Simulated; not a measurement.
# K2Al2F8, PBE: a self-consistent calculation at fixed positions

Program: an electronic-structure code (development build), plane waves with its own PAW datasets. The cell is strained, with displaced atoms. It was generated, and needn't be a real material.

## Input

Lengths are in Å, energies in eV and positions fractional. Keys for the starting density, mixing and convergence are left out.

```yaml
crystal:
  lattice:
    - [5.099178, -0.089476, -0.034586]
    - [-0.089476, 4.93254, 0.074114]
    - [-0.042223, 0.090479, 5.645733]
  atoms:
    - { symbol: K, position: [0.991376, 0.49918, 0.505041] }
    - { symbol: K, position: [0.500115, 0.996486, 0.495985] }
    - { symbol: Al, position: [0.008456, 0.999562, 0.003306] }
    - { symbol: Al, position: [0.497674, 0.49742, 0.99953] }
    - { symbol: F, position: [0.000869, 0.99933, 0.28492] }
    - { symbol: F, position: [0.497406, 0.505249, 0.718613] }
    - { symbol: F, position: [0.006057, 0.998203, 0.715598] }
    - { symbol: F, position: [0.498623, 0.500183, 0.288642] }
    - { symbol: F, position: [0.293106, 0.793262, 0.9937] }
    - { symbol: F, position: [0.198088, 0.301619, 0.999892] }
    - { symbol: F, position: [0.701266, 0.199906, 0.001824] }
    - { symbol: F, position: [0.800016, 0.6995, 0.002971] }
kpoints:
  mp_grid: { grid: [4, 4, 3], shift: [0.5, 0.0, 0.5] }
magnetization:
  spin_polarized: false
scf:
  occupations: { method: fermi_dirac }
  lower_state_search: "off"
hamiltonian:
  pseudopotentials: { kind: paw }
  xc: pbe
basis:
  ecutwfc: 420
```

## Result

- Free energy: -10633.3724 eV per cell, -886.1144 eV per atom (its zero depends on the PAW datasets)
- Energy extrapolated to zero smearing: -10633.3724 eV per cell
- Valence electrons: 80
- k-points at the start of the run: 24
- Spin: not polarised

Electrons near each atom are the smooth valence density's integral over a sphere (radii in Å: K 1.40, Al 1.40, F 0.96). The spheres may overlap, only waves up to 11 Å⁻¹ are summed, and the values aren't ionic charges.

| Atom | Electrons |
|---|---|
| K 1 | 7.84 |
| K 2 | 7.83 |
| Al 3 | 6.48 |
| Al 4 | 6.39 |
| F 5 | 6.86 |
| F 6 | 6.86 |
| F 7 | 6.85 |
| F 8 | 6.84 |
| F 9 | 6.85 |
| F 10 | 6.87 |
| F 11 | 6.82 |
| F 12 | 6.85 |

Long-wave Fourier components of the smooth valence density, as the integral over the cell of the density times exp(-iG·r), in electrons:

| h k l | d, Å | Re | Im |
|---|---|---|---|
| 0 0 1 | 5.643 | 9.45 | 0.16 |
| 1 0 0 | 5.096 | 0.38 | -0.19 |
| 0 1 0 | 4.928 | -0.33 | 0.53 |
| 1 0 -1 | 3.808 | -0.24 | -0.51 |
| 0 1 1 | 3.770 | -0.70 | -0.42 |
| 1 0 1 | 3.757 | 1.04 | -0.13 |
| 0 1 -1 | 3.657 | 0.12 | 0.25 |
| 1 -1 0 | 3.607 | 11.6 | -0.07 |
| 1 1 0 | 3.482 | 11.8 | -0.34 |
| 1 -1 -1 | 3.084 | 4.24 | 0.46 |
| 1 -1 1 | 2.996 | 3.87 | 0.00 |
| 1 1 1 | 2.980 | 4.67 | 1.03 |
| 1 1 -1 | 2.947 | 3.73 | 0.51 |
| 0 0 2 | 2.822 | 12.0 | 0.51 |

This state isn't known to be the ground state.
